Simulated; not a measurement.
# PtCs2B6, a composed functional: a self-consistent calculation at fixed positions

Program: an electronic-structure code (development build), plane waves with its own PAW datasets. The cell is a slab in vacuum. It was generated, and needn't be a real material.

## Input

Lengths are in Å, energies in eV and positions fractional. Keys for the starting density, mixing and convergence are left out.

```yaml
crystal:
  lattice:
    - [5.768918, 0.0, 0.0]
    - [2.756471, 5.036938, 0.0]
    - [0.0, 0.0, 15.427941]
  atoms:
    - { symbol: Pt, position: [0.175883, 0.163854, 0.153427] }
    - { symbol: Cs, position: [0.52686, 0.47835, 0.226776] }
    - { symbol: Cs, position: [0.852639, 0.803836, 0.078771] }
    - { symbol: B, position: [0.993032, 0.473911, 0.21446] }
    - { symbol: B, position: [0.457934, 0.024196, 0.224166] }
    - { symbol: B, position: [0.341037, 0.853703, 0.076352] }
    - { symbol: B, position: [0.83095, 0.362806, 0.084213] }
    - { symbol: B, position: [0.326778, 0.340744, 0.083909] }
    - { symbol: B, position: [0.988603, 0.029351, 0.211578] }
kpoints:
  mp_grid: { grid: [4, 4, 1], shift: [0.0, 0.0, 0.0] }
magnetization:
  spin_polarized: false
scf:
  occupations: { method: fermi_dirac }
  lower_state_search: "off"
hamiltonian:
  pseudopotentials: { kind: paw }
  xc: { exchange: { rpw86: 0.17, pbe: 0.83 }, correlation: pbe }
basis:
  ecutwfc: 420
```

## Result

- Free energy: -24810.0148 eV per cell, -2756.6683 eV per atom (its zero depends on the PAW datasets)
- Energy extrapolated to zero smearing: -24809.8917 eV per cell
- Valence electrons: 54
- k-points at the start of the run: 10
- Spin: not polarised

Electrons near each atom are the smooth valence density's integral over a sphere (radii in Å: Pt 1.40, Cs 1.40, B 1.15). The spheres may overlap, only waves up to 11 Å⁻¹ are summed, and the values aren't ionic charges.

| Atom | Electrons |
|---|---|
| Pt 1 | 18.65 |
| Cs 2 | 6.84 |
| Cs 3 | 6.84 |
| B 4 | 2.91 |
| B 5 | 2.94 |
| B 6 | 2.54 |
| B 7 | 2.51 |
| B 8 | 2.60 |
| B 9 | 2.87 |

Long-wave Fourier components of the smooth valence density, as its integral over the cell times exp(-iG·r), in electrons:

| h k l | d, Å | Re | Im |
|---|---|---|---|
| 0 0 1 | 15.428 | 28.3 | -39.8 |
| 0 0 2 | 7.714 | -12.0 | -33.8 |
| 0 0 3 | 5.143 | -20.0 | -5.41 |
| 1 0 0 | 5.061 | 5.42 | -9.53 |
| 0 1 0 | 5.037 | 4.56 | -10.6 |
| 1 1 0 | 4.951 | -6.96 | -10.8 |
| 1 0 1 | 4.809 | -3.12 | -8.05 |
| 1 0 -1 | 4.809 | 13.9 | -1.81 |
| 0 1 1 | 4.788 | -6.02 | -7.12 |
| 0 1 -1 | 4.788 | 14.4 | -1.24 |
| 1 1 1 | 4.714 | -15.6 | -0.73 |
| 1 1 -1 | 4.714 | 3.67 | -9.29 |
| 1 0 2 | 4.231 | -7.51 | -2.29 |
| 1 0 -2 | 4.231 | 11.0 | 11.9 |

This state isn't known to be the ground state.
